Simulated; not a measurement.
# CV3In, r2SCAN +U: a self-consistent calculation at fixed positions

Program: an electronic-structure code (development build), plane waves with its own PAW datasets. The cell is a known structure type with other elements put in, then strained and with its atoms displaced. It was generated, and needn't be a real material.

## Input

Lengths are in Å, energies in eV and positions fractional. Keys for the starting density, mixing and convergence are left out.

```yaml
crystal:
  lattice:
    - [4.313032, -0.015426, -0.026607]
    - [-0.015426, 4.362083, 0.01146]
    - [-0.026607, 0.01146, 4.349711]
  atoms:
    - { symbol: C, position: [0.489403, 0.494188, 0.504326] }
    - { symbol: V, position: [0.507851, 0.494149, 0.003688] }
    - { symbol: V, position: [0.00282, 0.485899, 0.511506] }
    - { symbol: V, position: [0.506543, 0.008411, 0.513374] }
    - { symbol: In, position: [0.011864, 0.981501, 0.994485] }
kpoints:
  mp_grid: { grid: [4, 4, 4], shift: [0.5, 0.0, 0.0] }
magnetization:
  spin_polarized: false
scf:
  occupations: { method: fermi_dirac }
  lower_state_search: "off"
hamiltonian:
  pseudopotentials: { kind: paw }
  xc: r2scan
  hubbard:
    projectors: all-electron-ortho-atomic
    sites: [{ species: C, l: p, u_eff: 6.23 }]
basis:
  ecutwfc: 500
```

## Result

- Free energy: -14609.7542 eV per cell, -2921.9508 eV per atom (its zero depends on the PAW datasets)
- Energy extrapolated to zero smearing: -14609.6206 eV per cell
- Valence electrons: 56
- k-points at the start of the run: 32
- Spin: not polarised

Electrons near each atom are the smooth valence density's integral over a sphere (radii in Å: C 1.06, V 1.40, In 1.40). The spheres may overlap, only waves up to 11 Å⁻¹ are summed, and the values aren't ionic charges.

| Atom | Electrons |
|---|---|
| C 1 | 3.88 |
| V 2 | 11.99 |
| V 3 | 12.02 |
| V 4 | 11.99 |
| In 5 | 11.51 |

Eigenvalues of the Hubbard occupation matrices (for one spin):

- C 1 2p: 0.60 0.61 0.61

Long-wave Fourier components of the smooth valence density, as its integral over the cell times exp(-iG·r), in electrons:

| h k l | d, Å | Re | Im |
|---|---|---|---|
| 0 1 0 | 4.362 | -3.69 | -0.82 |
| 0 0 1 | 4.349 | -3.60 | 1.81 |
| 1 0 0 | 4.313 | -3.64 | -0.18 |
| 0 1 1 | 3.088 | 1.80 | 2.39 |
| 1 0 -1 | 3.081 | 1.74 | -0.48 |
| 1 -1 0 | 3.078 | 1.66 | -1.32 |
| 0 1 -1 | 3.072 | 1.67 | 1.39 |
| 1 1 0 | 3.056 | 1.81 | 0.68 |
| 1 0 1 | 3.044 | 1.75 | 0.11 |
| 1 -1 -1 | 2.527 | 25.7 | -1.54 |
| 1 1 -1 | 2.506 | 25.7 | 0.81 |
| 1 -1 1 | 2.498 | 25.4 | -3.54 |
| 1 1 1 | 2.495 | 25.5 | -1.20 |
| 0 2 0 | 2.181 | 25.2 | 2.24 |

This state isn't known to be the ground state.
